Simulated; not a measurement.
# AuTb2Si4Al6, PBE: a self-consistent calculation at fixed positions

Program: an electronic-structure code (development build), plane waves with its own PAW datasets. The cell is strained, with displaced atoms. It was generated, and needn't be a real material.

## Input

Lengths are in Å, energies in eV and positions fractional. Keys for the starting density, mixing and convergence are left out.

```yaml
crystal:
  lattice:
    - [2.03677, 3.51985, -0.013192]
    - [-2.019353, 3.509794, -0.015014]
    - [0.001518, -2.408676, 16.235904]
  atoms:
    - { symbol: Au, position: [0.013332, 0.993738, 0.996056] }
    - { symbol: Tb, position: [0.452219, 0.450743, 0.315367] }
    - { symbol: Tb, position: [0.540153, 0.5755, 0.699043] }
    - { symbol: Si, position: [0.162, 0.096541, 0.40062] }
    - { symbol: Si, position: [0.860511, 0.865813, 0.591641] }
    - { symbol: Al, position: [0.666621, 0.702331, 0.050023] }
    - { symbol: Al, position: [0.295749, 0.342047, 0.946764] }
    - { symbol: Al, position: [0.801798, 0.838641, 0.444595] }
    - { symbol: Al, position: [0.182848, 0.180121, 0.549162] }
    - { symbol: Si, position: [0.702427, 0.723379, 0.199423] }
    - { symbol: Si, position: [0.267475, 0.27773, 0.799265] }
    - { symbol: Al, position: [0.033066, 0.070586, 0.15384] }
    - { symbol: Al, position: [0.931237, 0.977032, 0.850315] }
kpoints:
  mp_grid: { grid: [5, 5, 2], shift: [0.0, 0.5, 0.5] }
magnetization:
  spin_polarized: false
scf:
  occupations: { method: fermi_dirac }
  lower_state_search: "off"
hamiltonian:
  pseudopotentials: { kind: paw }
  xc: pbe
basis:
  ecutwfc: 420
```

## Result

- Free energy: -38798.2562 eV per cell, -2984.4812 eV per atom (its zero depends on the PAW datasets)
- Energy extrapolated to zero smearing: -38797.4189 eV per cell
- Valence electrons: 91
- k-points at the start of the run: 25
- Spin: not polarised

Electrons near each atom are the smooth valence density's integral over a sphere (radii in Å: Au 1.40, Tb 1.40, Si 1.40, Al 1.40). The spheres may overlap, only waves up to 11 Å⁻¹ are summed, and the values aren't ionic charges.

| Atom | Electrons |
|---|---|
| Au 1 | 18.50 |
| Tb 2 | 17.06 |
| Tb 3 | 16.98 |
| Si 4 | 3.84 |
| Si 5 | 3.68 |
| Al 6 | 2.53 |
| Al 7 | 2.64 |
| Al 8 | 2.47 |
| Al 9 | 2.38 |
| Si 10 | 3.62 |
| Si 11 | 3.68 |
| Al 12 | 2.33 |
| Al 13 | 2.47 |

Long-wave Fourier components of the smooth valence density, as its integral over the cell times exp(-iG·r), in electrons:

| h k l | d, Å | Re | Im |
|---|---|---|---|
| 0 0 1 | 16.226 | 4.69 | 0.82 |
| 0 0 2 | 8.113 | -5.27 | 3.59 |
| 0 0 3 | 5.409 | 37.5 | -2.53 |
| 0 0 4 | 4.056 | 14.9 | 0.77 |
| 1 0 0 | 3.511 | -9.00 | -1.81 |
| 1 1 -1 | 3.508 | -5.17 | -0.57 |
| 0 1 0 | 3.495 | -7.05 | 2.64 |
| 1 0 -1 | 3.486 | 24.3 | -0.66 |
| 1 1 0 | 3.475 | 29.2 | -2.08 |
| 0 1 -1 | 3.472 | 25.6 | -0.45 |
| 1 1 -2 | 3.384 | 8.71 | -1.10 |
| 1 0 1 | 3.379 | 15.2 | -0.38 |
| 0 1 1 | 3.364 | 11.9 | 0.43 |
| 1 0 -2 | 3.314 | 23.0 | -0.19 |

This state isn't known to be the ground state.
